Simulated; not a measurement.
# O6Cr2, a composed functional: a self-consistent calculation at fixed positions

Program: an electronic-structure code (development build), plane waves with its own PAW datasets. The cell is strained, with displaced atoms. It was generated, and needn't be a real material.

## Input

Lengths are in Å, energies in eV and positions fractional. Keys for the starting density, mixing and convergence are left out.

```yaml
crystal:
  lattice:
    - [2.46595678, 4.35228031, -0.00832589]
    - [2.44237712, -4.33908375, -0.00159403]
    - [0.01189603, 0.00451806, -5.88462505]
  atoms:
    - { symbol: O, position: [0.15720479, 0.4683191, 0.75633255], spin: 0.0 }
    - { symbol: O, position: [0.43719379, 0.11036259, 0.25799938], spin: 0.0 }
    - { symbol: Cr, position: [0.91792739, 0.08600963, 0.75382054], spin: 3.0 }
    - { symbol: Cr, position: [0.07527513, 0.90853668, 0.24849788], spin: -3.0 }
    - { symbol: O, position: [0.88858946, 0.84731366, 0.98857262], spin: 0.0 }
    - { symbol: O, position: [0.88005621, 0.89343784, 0.49119376], spin: 0.0 }
    - { symbol: O, position: [0.67478094, 0.23699559, 0.76554469], spin: 0.0 }
    - { symbol: O, position: [0.20860138, 0.66870933, 0.25258685], spin: 0.0 }
kpoints:
  mp_grid: { grid: [4, 4, 3], shift: [0.0, 0.5, 0.5] }
magnetization:
  spin_polarized: true
scf:
  occupations: { method: fermi_dirac }
hamiltonian:
  pseudopotentials: { kind: paw }
  xc:
    exchange: { pbe: { weight: 1.0, kappa: 0.812, mu: 0.1478 } }
    correlation: pbe
basis:
  ecutwfc: 420
```

## Result

- Free energy: -10069.9085 eV per cell, -1258.7386 eV per atom (its zero depends on the PAW datasets)
- Energy extrapolated to zero smearing: -10069.8275 eV per cell
- Valence electrons: 64
- k-points at the start of the run: 24
- Spin: collinear
- Total spin moment of the cell: about -0.2 μB

Electrons near each atom are the smooth valence density's integral over a sphere (radii in Å: O 0.95, Cr 1.40). The spheres may overlap, only waves up to 11 Å⁻¹ are summed, and the values aren't ionic charges. The spin moments are the program's own, from other spheres that don't overlap.

| Atom | Electrons | Spin moment, μB |
|---|---|---|
| O 1 | 5.54 | -0.01 |
| O 2 | 5.68 | 0.00 |
| Cr 3 | 15.55 | 0.01 |
| Cr 4 | 16.64 | 0.01 |
| O 5 | 5.71 | 0.00 |
| O 6 | 5.74 | 0.00 |
| O 7 | 5.47 | 0.01 |
| O 8 | 5.57 | -0.23 |

Long-wave Fourier components of the smooth valence density, as its integral over the cell times exp(-iG·r), in electrons:

| h k l | d, Å | Re | Im |
|---|---|---|---|
| 0 0 1 | 5.885 | 0.79 | 0.13 |
| 1 -1 0 | 4.346 | 6.87 | -1.34 |
| 1 0 0 | 4.284 | 24.0 | 0.61 |
| 0 1 0 | 4.264 | 22.3 | 2.80 |
| 1 -1 1 | 3.498 | -23.2 | -0.71 |
| 1 -1 -1 | 3.493 | 22.6 | -1.95 |
| 1 0 1 | 3.470 | -15.6 | 3.75 |
| 0 1 1 | 3.457 | 16.2 | -4.94 |
| 1 0 -1 | 3.456 | 16.7 | -3.14 |
| 0 1 -1 | 3.448 | -18.2 | 5.87 |
| 0 0 2 | 2.942 | -26.5 | 3.15 |
| 2 -1 0 | 2.501 | 11.6 | 12.6 |
| 1 -2 0 | 2.489 | 8.97 | -13.9 |
| 1 1 0 | 2.454 | 15.7 | 16.4 |

This state isn't known to be the ground state.
